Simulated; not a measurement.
# Na2Ir2O6, PBE: a self-consistent calculation at fixed positions

Program: an electronic-structure code (development build), plane waves with its own PAW datasets. The cell is a known structure type with other elements put in, at an estimated volume, with no exact symmetry. It was generated, and needn't be a real material.

## Input

Lengths are in Å, energies in eV and positions fractional. Keys for the starting density, mixing and convergence are left out.

```yaml
crystal:
  lattice:
    - [4.128583, 0.0, 0.0]
    - [-1.473761, 4.989385, 0.0]
    - [-0.004241, -0.036402, 6.546543]
  atoms:
    - { symbol: Na, position: [0.9215, 0.00166, 0.7947] }
    - { symbol: Na, position: [0.92336, 0.00331, 0.30214] }
    - { symbol: Ir, position: [0.5795, 0.30618, 0.04906] }
    - { symbol: Ir, position: [0.6394, 0.40551, 0.55046] }
    - { symbol: O, position: [0.95295, 0.26784, 0.04899] }
    - { symbol: O, position: [0.9294, 0.25243, 0.5498] }
    - { symbol: O, position: [0.7595, 0.60987, 0.36341] }
    - { symbol: O, position: [0.43523, 0.10617, 0.85905] }
    - { symbol: O, position: [0.43736, 0.10889, 0.23935] }
    - { symbol: O, position: [0.75513, 0.60479, 0.74305] }
kpoints:
  mp_grid: { grid: [5, 4, 3], shift: [0.5, 0.5, 0.5] }
magnetization:
  spin_polarized: false
scf:
  occupations: { method: gaussian, width: 0.186 }
  lower_state_search: "off"
hamiltonian:
  pseudopotentials: { kind: paw }
  xc: pbe
basis:
  ecutwfc: 420
```

## Result

- Free energy: -30230.6091 eV per cell, -3023.0609 eV per atom (its zero depends on the PAW datasets)
- Energy extrapolated to zero smearing: -30230.5009 eV per cell
- Valence electrons: 88
- k-points at the start of the run: 30
- Spin: not polarised

Electrons near each atom are the smooth valence density's integral over a sphere (radii in Å: Na 1.40, Ir 1.40, O 0.95). The spheres may overlap, only waves up to 11 Å⁻¹ are summed, and the values aren't ionic charges.

| Atom | Electrons |
|---|---|
| Na 1 | 9.02 |
| Na 2 | 9.02 |
| Ir 3 | 18.61 |
| Ir 4 | 18.65 |
| O 5 | 6.05 |
| O 6 | 6.01 |
| O 7 | 6.00 |
| O 8 | 6.01 |
| O 9 | 6.01 |
| O 10 | 6.00 |

Long-wave Fourier components of the smooth valence density, as its integral over the cell times exp(-iG·r), in electrons:

| h k l | d, Å | Re | Im |
|---|---|---|---|
| 0 0 1 | 6.546 | -0.26 | 0.36 |
| 0 1 0 | 4.989 | -0.90 | -31.3 |
| 0 1 -1 | 3.979 | 12.9 | -5.21 |
| 1 0 0 | 3.959 | -4.64 | 31.6 |
| 0 1 1 | 3.958 | 7.39 | -12.1 |
| 1 -1 0 | 3.645 | 9.10 | -23.2 |
| 1 0 -1 | 3.391 | -2.98 | -10.0 |
| 1 0 1 | 3.385 | -8.69 | -6.63 |
| 0 0 2 | 3.273 | 2.35 | -1.61 |
| 1 -1 1 | 3.187 | -5.88 | 1.76 |
| 1 -1 -1 | 3.182 | -6.06 | -2.08 |
| 1 1 0 | 2.746 | 15.4 | -2.72 |
| 0 1 -2 | 2.744 | -6.75 | -31.2 |
| 0 1 2 | 2.730 | -32.3 | -3.63 |

This state isn't known to be the ground state.
